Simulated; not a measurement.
# Gd2Cu2P2O2, r2SCAN: a self-consistent calculation at fixed positions

Program: an electronic-structure code (development build), plane waves with its own PAW datasets. The cell is a known structure type with other elements put in, then strained and with its atoms displaced. It was generated, and needn't be a real material.

## Input

Lengths are in Å, energies in eV and positions fractional. Keys for the starting density, mixing and convergence are left out.

```yaml
crystal:
  lattice:
    - [4.00887, -0.029266, 0.106309]
    - [-0.029266, 3.752252, -0.013936]
    - [0.230724, -0.030245, 8.556511]
  atoms:
    - { symbol: Gd, position: [0.27254, 0.33242, 0.692596] }
    - { symbol: Gd, position: [0.717993, 0.713272, 0.34312] }
    - { symbol: Cu, position: [0.756658, 0.195121, 0.968986] }
    - { symbol: Cu, position: [0.283413, 0.706549, 0.99298] }
    - { symbol: P, position: [0.227121, 0.212314, 0.179926] }
    - { symbol: P, position: [0.746249, 0.809426, 0.787177] }
    - { symbol: O, position: [0.735999, 0.273715, 0.504507] }
    - { symbol: O, position: [0.249959, 0.78569, 0.508601] }
kpoints:
  mp_grid: { grid: [5, 5, 2], shift: [0.0, 0.0, 0.0] }
magnetization:
  spin_polarized: false
scf:
  occupations: { method: fermi_dirac }
  lower_state_search: standard
hamiltonian:
  pseudopotentials: { kind: paw }
  xc: r2scan
basis:
  ecutwfc: 500
```

## Result

- Free energy: -34599.9059 eV per cell, -4324.9882 eV per atom (its zero depends on the PAW datasets)
- Energy extrapolated to zero smearing: -34599.7114 eV per cell
- Valence electrons: 96
- k-points at the start of the run: 26
- Spin: not polarised

Electrons near each atom are the smooth valence density's integral over a sphere (radii in Å: Gd 1.40, Cu 1.40, P 1.39, O 0.95). The spheres may overlap, only waves up to 11 Å⁻¹ are summed, and the values aren't ionic charges.

| Atom | Electrons |
|---|---|
| Gd 1 | 15.84 |
| Gd 2 | 15.82 |
| Cu 3 | 18.66 |
| Cu 4 | 18.53 |
| P 5 | 4.40 |
| P 6 | 4.72 |
| O 7 | 5.61 |
| O 8 | 5.59 |

Long-wave Fourier components of the smooth valence density, as its integral over the cell times exp(-iG·r), in electrons:

| h k l | d, Å | Re | Im |
|---|---|---|---|
| 0 0 1 | 8.547 | 12.4 | 6.84 |
| 0 0 2 | 4.274 | 22.4 | 9.37 |
| 1 0 0 | 4.004 | -7.19 | 0.16 |
| 0 1 0 | 3.752 | -5.92 | 1.46 |
| 1 0 1 | 3.703 | 14.1 | -2.78 |
| 1 0 -1 | 3.554 | -14.1 | -2.66 |
| 0 1 -1 | 3.444 | -12.3 | -0.46 |
| 0 1 1 | 3.427 | 21.3 | -4.47 |
| 1 0 2 | 3.003 | -24.1 | 1.38 |
| 0 0 3 | 2.849 | 33.3 | 3.39 |
| 1 0 -2 | 2.847 | 20.8 | 3.56 |
| 0 1 -2 | 2.829 | 17.1 | 0.96 |
| 0 1 2 | 2.810 | -7.32 | 6.12 |
| 1 -1 0 | 2.758 | -12.1 | 13.6 |

This state isn't known to be the ground state.
